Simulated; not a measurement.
# Cs2N, a composed functional: a self-consistent calculation at fixed positions

Program: an electronic-structure code (development build), plane waves with its own PAW datasets. The cell is a known structure type with other elements put in, at an estimated volume. It was generated, and needn't be a real material.

## Input

Lengths are in Å, energies in eV and positions fractional. Keys for the starting density, mixing and convergence are left out.

```yaml
crystal:
  lattice:
    - [2.197868, 3.806812, 0.0]
    - [-2.197868, 3.806812, 0.0]
    - [0.0, -2.537875, 8.155405]
  atoms:
    - { symbol: Cs, position: [0.26647, 0.26647, 0.79941] }
    - { symbol: Cs, position: [0.73353, 0.73353, 0.20059] }
    - { symbol: "N", position: [0.0, 0.0, 0.0] }
kpoints:
  mp_grid: { grid: [5, 5, 3], shift: [0.5, 0.5, 0.0] }
magnetization:
  spin_polarized: false
scf:
  occupations: { method: fermi_dirac }
  lower_state_search: "off"
hamiltonian:
  pseudopotentials: { kind: paw }
  xc: { exchange: { rpw86: 0.35, b88: 0.65 }, correlation: pbesol }
basis:
  ecutwfc: 420
```

## Result

- Free energy: -11816.4489 eV per cell, -3938.8163 eV per atom (its zero depends on the PAW datasets)
- Energy extrapolated to zero smearing: -11816.3379 eV per cell
- Valence electrons: 23
- k-points at the start of the run: 24
- Spin: not polarised

Electrons near each atom are the smooth valence density's integral over a sphere (radii in Å: Cs 1.40, N 1.02). The spheres may overlap, only waves up to 11 Å⁻¹ are summed, and the values aren't ionic charges.

| Atom | Electrons |
|---|---|
| Cs 1 | 6.69 |
| Cs 2 | 6.69 |
| N 3 | 4.43 |

Long-wave Fourier components of the smooth valence density, as its integral over the cell times exp(-iG·r), in electrons:

| h k l | d, Å | Re | Im |
|---|---|---|---|
| 0 0 1 | 8.155 | 9.74 | 0.00 |
| 0 0 2 | 4.078 | -3.64 | 0.00 |
| 0 1 0 | 3.762 | 3.29 | 0.00 |
| 1 0 0 | 3.762 | 3.29 | 0.00 |
| 1 1 -1 | 3.762 | 3.29 | 0.00 |
| 0 1 -1 | 3.635 | -4.12 | 0.00 |
| 1 0 -1 | 3.635 | -4.12 | 0.00 |
| 1 1 0 | 3.635 | -4.12 | 0.00 |
| 0 1 1 | 3.232 | 10.1 | 0.00 |
| 1 0 1 | 3.232 | 10.1 | 0.00 |
| 1 1 -2 | 3.232 | 10.1 | 0.00 |
| 0 1 -2 | 3.005 | 0.58 | 0.00 |
| 1 0 -2 | 3.005 | 0.58 | 0.00 |
| 1 1 1 | 3.005 | 0.58 | 0.00 |

This state isn't known to be the ground state.
